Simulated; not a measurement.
# Cu2Co4O8, BLYP: a self-consistent calculation at fixed positions

Program: an electronic-structure code (development build), plane waves with its own PAW datasets. The cell is a known structure type with other elements put in, at an estimated volume. It was generated, and needn't be a real material.

## Input

Lengths are in Å, energies in eV and positions fractional. Keys for the starting density, mixing and convergence are left out.

```yaml
crystal:
  lattice:
    - [2.89236243, 0.0, 0.0]
    - [1.44618122, -4.77342408, 0.0]
    - [0.0, 0.0, -9.77998706]
  atoms:
    - { symbol: Cu, position: [0.1128, 0.7744, 0.75] }
    - { symbol: Cu, position: [0.8872, 0.2256, 0.25] }
    - { symbol: Co, position: [0.3686, 0.2628, 0.9286] }
    - { symbol: Co, position: [0.6314, 0.7372, 0.4286] }
    - { symbol: Co, position: [0.6314, 0.7372, 0.0714] }
    - { symbol: Co, position: [0.3686, 0.2628, 0.5714] }
    - { symbol: O, position: [0.0, 0.0, 0.0] }
    - { symbol: O, position: [0.0, 0.0, 0.5] }
    - { symbol: O, position: [0.4656, 0.0688, 0.75] }
    - { symbol: O, position: [0.5344, 0.9312, 0.25] }
    - { symbol: O, position: [0.264, 0.472, 0.3891] }
    - { symbol: O, position: [0.736, 0.528, 0.8891] }
    - { symbol: O, position: [0.736, 0.528, 0.6109] }
    - { symbol: O, position: [0.264, 0.472, 0.1109] }
kpoints:
  mp_grid: { grid: [6, 4, 2], shift: [0.5, 0.0, 0.0] }
magnetization:
  spin_polarized: false
scf:
  occupations: { method: fermi_dirac }
  lower_state_search: "off"
hamiltonian:
  pseudopotentials: { kind: paw }
  xc: blyp
basis:
  ecutwfc: 420
```

## Result

- Free energy: -38352.2878 eV per cell, -2739.4491 eV per atom (its zero depends on the PAW datasets)
- Energy extrapolated to zero smearing: -38352.1214 eV per cell
- Valence electrons: 154
- k-points at the start of the run: 24
- Spin: not polarised

Electrons near each atom are the smooth valence density's integral over a sphere (radii in Å: Cu 1.40, Co 1.39, O 0.95). The spheres may overlap, only waves up to 11 Å⁻¹ are summed, and the values aren't ionic charges.

| Atom | Electrons |
|---|---|
| Cu 1 | 18.43 |
| Cu 2 | 18.43 |
| Co 3 | 17.08 |
| Co 4 | 17.08 |
| Co 5 | 17.08 |
| Co 6 | 17.08 |
| O 7 | 5.65 |
| O 8 | 5.65 |
| O 9 | 5.61 |
| O 10 | 5.61 |
| O 11 | 5.61 |
| O 12 | 5.61 |
| O 13 | 5.61 |
| O 14 | 5.61 |

Long-wave Fourier components of the smooth valence density, as the integral over the cell of the density times exp(-iG·r), in electrons:

| h k l | d, Å | Re | Im |
|---|---|---|---|
| 0 0 2 | 4.890 | 6.99 | 0.00 |
| 0 1 0 | 4.773 | -0.18 | 0.00 |
| 0 1 1 | 4.290 | -5.59 | 0.00 |
| 0 1 -1 | 4.290 | 5.59 | 0.00 |
| 0 1 2 | 3.416 | -9.73 | 0.00 |
| 0 1 -2 | 3.416 | -9.73 | 0.00 |
| 1 0 0 | 2.768 | -12.4 | 0.00 |
| 1 1 0 | 2.768 | -12.4 | 0.00 |
| 0 1 3 | 2.692 | 66.9 | 0.00 |
| 0 1 -3 | 2.692 | -66.9 | 0.00 |
| 1 0 1 | 2.663 | 24.1 | 0.00 |
| 1 0 -1 | 2.663 | -24.1 | 0.00 |
| 1 1 1 | 2.663 | -24.1 | 0.00 |
| 1 1 -1 | 2.663 | 24.1 | 0.00 |

This state isn't known to be the ground state. Spin polarisation was switched off, and a magnetic state may lie much lower.
